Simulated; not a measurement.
# O4Na2Cu2, PBEsol with spin-orbit coupling: a self-consistent calculation at fixed positions

Program: an electronic-structure code (development build), plane waves with its own PAW datasets. The cell is a known structure type with other elements put in, at an estimated volume. It was generated, and needn't be a real material.

## Input

Lengths are in Å, energies in eV and positions fractional. Keys for the starting density, mixing and convergence are left out.

```yaml
crystal:
  lattice:
    - [2.82825347, 0.0, 0.0]
    - [0.0, 6.26983863, 0.0]
    - [0.0, 0.0, 4.73354058]
  atoms:
    - { symbol: O, position: [0.25, 0.172, 0.75] }
    - { symbol: O, position: [0.75, 0.828, 0.25] }
    - { symbol: Na, position: [0.25, 0.133, 0.25] }
    - { symbol: Na, position: [0.75, 0.867, 0.75] }
    - { symbol: O, position: [0.25, 0.582, 0.75] }
    - { symbol: O, position: [0.75, 0.418, 0.25] }
    - { symbol: Cu, position: [0.25, 0.6265, 0.25], spin: 1, spin_axis: [0.28916, -0.24871, -0.92441] }
    - { symbol: Cu, position: [0.75, 0.3735, 0.75], spin: 1, spin_axis: [0.28916, -0.24871, -0.92441] }
kpoints:
  mp_grid: { grid: [6, 3, 4], shift: [0.5, 0.5, 0.5] }
magnetization:
  noncollinear: true
  spin_orbit: true
scf:
  occupations: { method: fermi_dirac }
hamiltonian:
  pseudopotentials: { kind: paw_fr }
  xc: pbesol
basis:
  ecutwfc: 420
```

## Result

- Free energy: -18370.7103 eV per cell, -2296.3388 eV per atom (its zero depends on the PAW datasets)
- Energy extrapolated to zero smearing: -18370.6262 eV per cell
- Valence electrons: 80
- k-points at the start of the run: 36
- Spin: spinor wavefunctions
- Total spin moment of the cell: about (0.2, -0.2, -0.7) μB

Electrons near each atom are the smooth valence density's integral over a sphere (radii in Å: O 0.95, Na 1.40, Cu 1.40). The spheres may overlap, only waves up to 11 Å⁻¹ are summed, and the values aren't ionic charges. The spin moments are the program's own, under a smooth weight round each atom that overlaps its neighbours', so an atom can show some of a neighbour's spin and they needn't add up to the total.

| Atom | Electrons | Spin moment (x, y, z), μB |
|---|---|---|
| O 1 | 5.60 | 0.02, -0.01, -0.05 |
| O 2 | 5.60 | 0.02, -0.01, -0.05 |
| Na 3 | 8.56 | 0.00, 0.00, -0.01 |
| Na 4 | 8.56 | 0.00, 0.00, -0.01 |
| O 5 | 5.57 | 0.04, -0.04, -0.14 |
| O 6 | 5.57 | 0.04, -0.04, -0.14 |
| Cu 7 | 19.33 | 0.06, -0.05, -0.18 |
| Cu 8 | 19.33 | 0.06, -0.05, -0.18 |

Long-wave Fourier components of the smooth valence density, as its integral over the cell times exp(-iG·r), in electrons:

| h k l | d, Å | Re | Im |
|---|---|---|---|
| 0 1 0 | 6.270 | -18.2 | 0.00 |
| 0 1 1 | 3.778 | 15.6 | 0.00 |
| 0 1 -1 | 3.778 | -15.6 | 0.00 |
| 0 2 0 | 3.135 | -2.38 | 0.00 |
| 0 2 1 | 2.614 | -25.8 | 0.00 |
| 0 2 -1 | 2.614 | 25.8 | 0.00 |
| 1 1 0 | 2.578 | 6.71 | 0.00 |
| 1 -1 0 | 2.578 | -6.71 | 0.00 |
| 1 0 1 | 2.428 | -22.9 | 0.00 |
| 1 0 -1 | 2.428 | 22.9 | 0.00 |
| 0 0 2 | 2.367 | -51.6 | 0.00 |
| 1 1 1 | 2.264 | 6.83 | 0.00 |
| 1 1 -1 | 2.264 | -6.83 | 0.00 |
| 1 -1 1 | 2.264 | 6.83 | 0.00 |

This state isn't known to be the ground state.
